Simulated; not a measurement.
# Eu4Pd2Si5, PBE: a self-consistent calculation at fixed positions

Program: an electronic-structure code (development build), plane waves with its own PAW datasets. The cell is a crystal's, with a point defect. It was generated, and needn't be a real material.

## Input

Lengths are in Å, energies in eV and positions fractional. Keys for the starting density, mixing and convergence are left out.

```yaml
crystal:
  lattice:
    - [3.991112, 6.599357, 0.117865]
    - [-4.068179, 6.643852, 0.06249]
    - [0.029015, 0.05456, 4.544653]
  atoms:
    - { symbol: Eu, position: [0.481715, 0.497146, 0.034218] }
    - { symbol: Eu, position: [0.460953, 0.03022, 0.979361] }
    - { symbol: Eu, position: [0.998847, 0.470669, 0.016416] }
    - { symbol: Pd, position: [0.320017, 0.35107, 0.476675] }
    - { symbol: Pd, position: [0.685312, 0.661481, 0.487439] }
    - { symbol: Si, position: [0.151336, 0.169354, 0.519835] }
    - { symbol: Si, position: [0.852748, 0.355331, 0.487221] }
    - { symbol: Si, position: [0.701601, 0.146391, 0.520073] }
    - { symbol: Si, position: [0.860285, 0.819053, 0.521931] }
    - { symbol: Si, position: [0.315825, 0.853331, 0.502222] }
    - { symbol: Eu, position: [0.00522, 0.995261, 0.929367] }
kpoints:
  mp_grid: { grid: [3, 3, 4], shift: [0.5, 0.0, 0.5] }
magnetization:
  spin_polarized: false
scf:
  occupations: { method: fermi_dirac }
  lower_state_search: "off"
hamiltonian:
  pseudopotentials: { kind: paw }
  xc: pbe
basis:
  ecutwfc: 420
```

## Result

- Free energy: -52169.3080 eV per cell, -4742.6644 eV per atom (its zero depends on the PAW datasets)
- Energy extrapolated to zero smearing: -52167.6461 eV per cell
- Valence electrons: 124
- k-points at the start of the run: 18
- Spin: not polarised

Electrons near each atom are the smooth valence density's integral over a sphere (radii in Å: Eu 1.40, Pd 1.40, Si 1.40). The spheres may overlap, only waves up to 11 Å⁻¹ are summed, and the values aren't ionic charges.

| Atom | Electrons |
|---|---|
| Eu 1 | 14.71 |
| Eu 2 | 14.72 |
| Eu 3 | 14.81 |
| Pd 4 | 17.40 |
| Pd 5 | 17.71 |
| Si 6 | 4.04 |
| Si 7 | 4.14 |
| Si 8 | 3.48 |
| Si 9 | 3.55 |
| Si 10 | 3.45 |
| Eu 11 | 14.85 |

Long-wave Fourier components of the smooth valence density, as its integral over the cell times exp(-iG·r), in electrons:

| h k l | d, Å | Re | Im |
|---|---|---|---|
| 0 1 0 | 6.919 | -13.6 | -7.09 |
| 1 0 0 | 6.848 | -9.35 | -2.95 |
| 1 1 0 | 6.620 | -15.5 | -4.01 |
| 0 0 1 | 4.543 | 8.32 | 0.60 |
| 1 -1 0 | 4.029 | 26.9 | -2.04 |
| 1 2 0 | 3.890 | 25.1 | 2.27 |
| 2 1 0 | 3.852 | 21.5 | -4.32 |
| 1 0 1 | 3.830 | 7.97 | 0.25 |
| 0 1 1 | 3.801 | 10.7 | 8.87 |
| 0 1 -1 | 3.794 | 12.4 | -15.9 |
| 1 1 1 | 3.792 | 12.9 | 3.50 |
| 1 0 -1 | 3.743 | 9.17 | -12.1 |
| 1 1 -1 | 3.702 | 11.3 | -3.95 |
| 0 2 0 | 3.460 | 29.1 | 3.14 |

This state isn't known to be the ground state.
